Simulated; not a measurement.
# ScSi2, PBE: a self-consistent calculation at fixed positions

Program: an electronic-structure code (development build), plane waves with its own PAW datasets. The cell matches entry 1538810 of the Crystallography Open Database, at 0.976 times its volume per atom.

## Input

Lengths are in Å, energies in eV and positions fractional. Keys for the starting density, mixing and convergence are left out.

```yaml
crystal:
  lattice:
    - [1.815272, 3.14414, 0.0]
    - [-1.815272, 3.14414, 0.0]
    - [0.0, 0.0, 3.838854]
  atoms:
    - { symbol: Sc, position: [0.0, 0.0, 0.0] }
    - { symbol: Si, position: [0.3333, 0.3334, 0.5] }
    - { symbol: Si, position: [0.6666, 0.6667, 0.5] }
kpoints:
  mp_grid: { grid: [6, 6, 5], shift: [0.0, 0.0, 0.0] }
magnetization:
  spin_polarized: false
scf:
  occupations: { method: fermi_dirac, width: 0.0194 }
  lower_state_search: "off"
hamiltonian:
  pseudopotentials: { kind: paw }
  xc: pbe
basis:
  ecutwfc: 420
```

## Result

- Free energy: -3407.5236 eV per cell, -1135.8412 eV per atom (its zero depends on the PAW datasets)
- Energy extrapolated to zero smearing: -3407.5211 eV per cell
- Valence electrons: 19
- k-points at the start of the run: 39
- Spin: not polarised

Electrons near each atom are the smooth valence density's integral over a sphere (radii in Å: Sc 1.40, Si 1.40). The spheres may overlap, only waves up to 11 Å⁻¹ are summed, and the values aren't ionic charges.

| Atom | Electrons |
|---|---|
| Sc 1 | 9.77 |
| Si 2 | 4.34 |
| Si 3 | 4.34 |

Long-wave Fourier components of the smooth valence density, as its integral over the cell times exp(-iG·r), in electrons:

| h k l | d, Å | Re | Im |
|---|---|---|---|
| 0 0 1 | 3.839 | 3.83 | 0.00 |
| 1 0 0 | 3.144 | 5.33 | 0.00 |
| 0 1 0 | 3.144 | 5.33 | 0.00 |
| 1 1 0 | 3.144 | 5.33 | 0.00 |
| 0 1 1 | 2.432 | 5.67 | 0.00 |
| 0 1 -1 | 2.432 | 5.67 | 0.00 |
| 1 0 1 | 2.432 | 5.67 | 0.00 |
| 1 0 -1 | 2.432 | 5.67 | 0.00 |
| 1 1 1 | 2.432 | 5.67 | 0.00 |
| 1 1 -1 | 2.432 | 5.67 | 0.00 |
| 0 0 2 | 1.919 | 3.86 | 0.00 |
| 1 -1 0 | 1.815 | 3.27 | 0.00 |
| 2 1 0 | 1.815 | 3.27 | 0.00 |
| 1 2 0 | 1.815 | 3.27 | 0.00 |

This state isn't known to be the ground state.
